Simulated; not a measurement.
# Te2OsSc6, PBE: a self-consistent calculation at fixed positions

Program: an electronic-structure code (development build), plane waves with its own PAW datasets. The cell is disordered. It was generated, and needn't be a real material.

## Input

Lengths are in Å, energies in eV and positions fractional. Keys for the starting density, mixing and convergence are left out.

```yaml
crystal:
  lattice:
    - [6.267409, 0.886933, -0.63181]
    - [1.506989, 6.111224, 0.784829]
    - [1.268398, 0.06465, 5.752715]
  atoms:
    - { symbol: Te, position: [0.171187, 0.60753, 0.219087] }
    - { symbol: Te, position: [0.701867, 0.7997, 0.047518] }
    - { symbol: Os, position: [0.624305, 0.408512, 0.213904] }
    - { symbol: Sc, position: [0.31936, 0.6832, 0.744442] }
    - { symbol: Sc, position: [0.897872, 0.604168, 0.639058] }
    - { symbol: Sc, position: [0.512903, 0.05359, 0.528193] }
    - { symbol: Sc, position: [0.325396, 0.214713, 0.991054] }
    - { symbol: Sc, position: [0.026295, 0.038867, 0.378434] }
    - { symbol: Sc, position: [0.909256, 0.132083, 0.87477] }
kpoints:
  mp_grid: { grid: [3, 3, 3], shift: [0.5, 0.5, 0.0] }
magnetization:
  spin_polarized: false
scf:
  occupations: { method: fermi_dirac }
  lower_state_search: "off"
hamiltonian:
  pseudopotentials: { kind: paw }
  xc: pbe
basis:
  ecutwfc: 420
```

## Result

- Free energy: -38158.7546 eV per cell, -4239.8616 eV per atom (its zero depends on the PAW datasets)
- Energy extrapolated to zero smearing: -38158.5704 eV per cell
- Valence electrons: 114
- k-points at the start of the run: 14
- Spin: not polarised

Electrons near each atom are the smooth valence density's integral over a sphere (radii in Å: Te 1.40, Os 1.40, Sc 1.40). The spheres may overlap, only waves up to 11 Å⁻¹ are summed, and the values aren't ionic charges.

| Atom | Electrons |
|---|---|
| Te 1 | 14.29 |
| Te 2 | 14.25 |
| Os 3 | 14.64 |
| Sc 4 | 9.50 |
| Sc 5 | 9.55 |
| Sc 6 | 9.47 |
| Sc 7 | 9.58 |
| Sc 8 | 9.58 |
| Sc 9 | 9.54 |

Long-wave Fourier components of the smooth valence density, as its integral over the cell times exp(-iG·r), in electrons:

| h k l | d, Å | Re | Im |
|---|---|---|---|
| 1 0 0 | 5.935 | -0.34 | 3.86 |
| 0 1 0 | 5.858 | -3.09 | 6.85 |
| 0 0 1 | 5.783 | 12.4 | -12.1 |
| 1 1 0 | 5.143 | 2.26 | 10.3 |
| 0 1 1 | 4.469 | -7.18 | 9.22 |
| 1 0 1 | 4.263 | -3.78 | 7.27 |
| 1 1 1 | 4.246 | 3.88 | -8.16 |
| 1 0 -1 | 4.030 | -6.04 | 1.08 |
| 0 1 -1 | 3.835 | -0.76 | -9.57 |
| 1 -1 0 | 3.598 | 1.38 | -0.43 |
| 1 1 -1 | 3.537 | -10.6 | 9.64 |
| 1 -1 -1 | 3.139 | 22.2 | 15.1 |
| 2 1 0 | 3.112 | 20.2 | -7.67 |
| 1 2 0 | 3.079 | -12.7 | -15.8 |

This state isn't known to be the ground state.
